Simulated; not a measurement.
# Si2Al2Re3, PBE: a self-consistent calculation at fixed positions

Program: an electronic-structure code (development build), plane waves with its own PAW datasets. The cell is a known structure type with other elements put in, then strained and with its atoms displaced. It was generated, and needn't be a real material.

## Input

Lengths are in Å, energies in eV and positions fractional. Keys for the starting density, mixing and convergence are left out.

```yaml
crystal:
  lattice:
    - [0.028292, -0.035689, 4.241956]
    - [3.703037, 0.050172, 0.023865]
    - [1.954426, 8.505005, -2.17928]
  atoms:
    - { symbol: Si, position: [0.332361, 0.663939, 0.723953] }
    - { symbol: Si, position: [0.669468, 0.361372, 0.281995] }
    - { symbol: Al, position: [0.449023, 0.050562, 0.875571] }
    - { symbol: Al, position: [0.545077, 0.94519, 0.122192] }
    - { symbol: Re, position: [0.001928, 0.500003, 0.002668] }
    - { symbol: Re, position: [0.195046, 0.84346, 0.357159] }
    - { symbol: Re, position: [0.819334, 0.164685, 0.627761] }
kpoints:
  mp_grid: { grid: [5, 5, 2], shift: [0.5, 0.5, 0.0] }
magnetization:
  spin_polarized: false
scf:
  occupations: { method: fermi_dirac, width: 0.054 }
  lower_state_search: "off"
hamiltonian:
  pseudopotentials: { kind: paw }
  xc: pbe
basis:
  ecutwfc: 420
```

## Result

- Free energy: -34940.2116 eV per cell, -4991.4588 eV per atom (its zero depends on the PAW datasets)
- Energy extrapolated to zero smearing: -34940.1788 eV per cell
- Valence electrons: 59
- k-points at the start of the run: 26
- Spin: not polarised

Electrons near each atom are the smooth valence density's integral over a sphere (radii in Å: Si 1.40, Al 1.40, Re 1.40). The spheres may overlap, only waves up to 11 Å⁻¹ are summed, and the values aren't ionic charges.

| Atom | Electrons |
|---|---|
| Si 1 | 3.40 |
| Si 2 | 3.38 |
| Al 3 | 2.69 |
| Al 4 | 2.67 |
| Re 5 | 13.15 |
| Re 6 | 13.11 |
| Re 7 | 13.10 |

Long-wave Fourier components of the smooth valence density, as its integral over the cell times exp(-iG·r), in electrons:

| h k l | d, Å | Re | Im |
|---|---|---|---|
| 0 0 1 | 8.459 | -2.12 | -1.05 |
| 0 0 2 | 4.229 | 4.19 | -0.49 |
| 1 0 -1 | 4.130 | 14.7 | -0.92 |
| 1 0 0 | 4.098 | 14.3 | -0.54 |
| 0 1 1 | 3.637 | -4.75 | 0.56 |
| 0 1 0 | 3.596 | 0.66 | -0.07 |
| 1 0 -2 | 3.418 | -6.75 | 2.81 |
| 1 0 1 | 3.362 | -6.25 | -0.40 |
| 0 1 2 | 3.134 | -21.7 | -1.04 |
| 0 1 -1 | 3.056 | -22.3 | 0.95 |
| 0 0 3 | 2.820 | 20.6 | 1.35 |
| 1 1 0 | 2.808 | 8.15 | -1.17 |
| 1 -1 -1 | 2.771 | 8.09 | -0.87 |
| 1 1 1 | 2.672 | -18.9 | 0.48 |

This state isn't known to be the ground state.
